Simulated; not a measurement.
# K4, PBEsol: a self-consistent calculation at fixed positions

Program: an electronic-structure code (development build), plane waves with its own PAW datasets. The cell is a known structure type with other elements put in, at an estimated volume, with no exact symmetry. It was generated, and needn't be a real material.

## Input

Lengths are in Å, energies in eV and positions fractional. Keys for the starting density, mixing and convergence are left out.

```yaml
crystal:
  lattice:
    - [-2.7209126, 2.72090253, 5.44179296]
    - [2.72086827, -2.72086021, 5.44174964]
    - [2.72088137, 2.7208723, 0.0]
  atoms:
    - { symbol: K, position: [0.048198, 0.005753, 0.964045] }
    - { symbol: K, position: [0.042044, 0.465559, 0.58579] }
    - { symbol: K, position: [0.549543, 0.990474, 0.536189] }
    - { symbol: K, position: [0.558192, 0.521606, 0.047689] }
kpoints:
  mp_grid: { grid: [3, 3, 5], shift: [0.5, 0.5, 0.5] }
magnetization:
  spin_polarized: false
scf:
  occupations: { method: fermi_dirac }
  lower_state_search: "off"
hamiltonian:
  pseudopotentials: { kind: paw }
  xc: pbesol
basis:
  ecutwfc: 420
```

## Result

- Free energy: -6062.5116 eV per cell, -1515.6279 eV per atom (its zero depends on the PAW datasets)
- Energy extrapolated to zero smearing: -6062.4585 eV per cell
- Valence electrons: 36
- k-points at the start of the run: 23
- Spin: not polarised

Electrons near each atom are the smooth valence density's integral over a sphere (radii in Å: K 1.40). The spheres may overlap, only waves up to 11 Å⁻¹ are summed, and the values aren't ionic charges.

| Atom | Electrons |
|---|---|
| K 1 | 7.87 |
| K 2 | 7.87 |
| K 3 | 7.87 |
| K 4 | 7.87 |

Long-wave Fourier components of the smooth valence density, as its integral over the cell times exp(-iG·r), in electrons:

| h k l | d, Å | Re | Im |
|---|---|---|---|
| 1 0 0 | 6.284 | 0.25 | 0.79 |
| 0 1 0 | 6.284 | 0.23 | -0.42 |
| 1 1 0 | 5.442 | -1.04 | -3.66 |
| 1 -1 0 | 3.848 | 0.71 | 1.98 |
| 0 0 1 | 3.848 | 0.58 | 3.96 |
| 2 1 0 | 3.281 | 0.25 | -0.33 |
| 1 0 -1 | 3.281 | -0.54 | -4.26 |
| 1 0 1 | 3.281 | 2.01 | 4.01 |
| 0 1 1 | 3.281 | 0.20 | 2.47 |
| 1 2 0 | 3.281 | 0.69 | 3.15 |
| 0 1 -1 | 3.281 | -1.35 | -0.10 |
| 2 0 0 | 3.142 | 16.8 | -12.1 |
| 1 1 -1 | 3.142 | 19.2 | -1.50 |
| 1 1 1 | 3.142 | 17.7 | -9.57 |

This state isn't known to be the ground state.
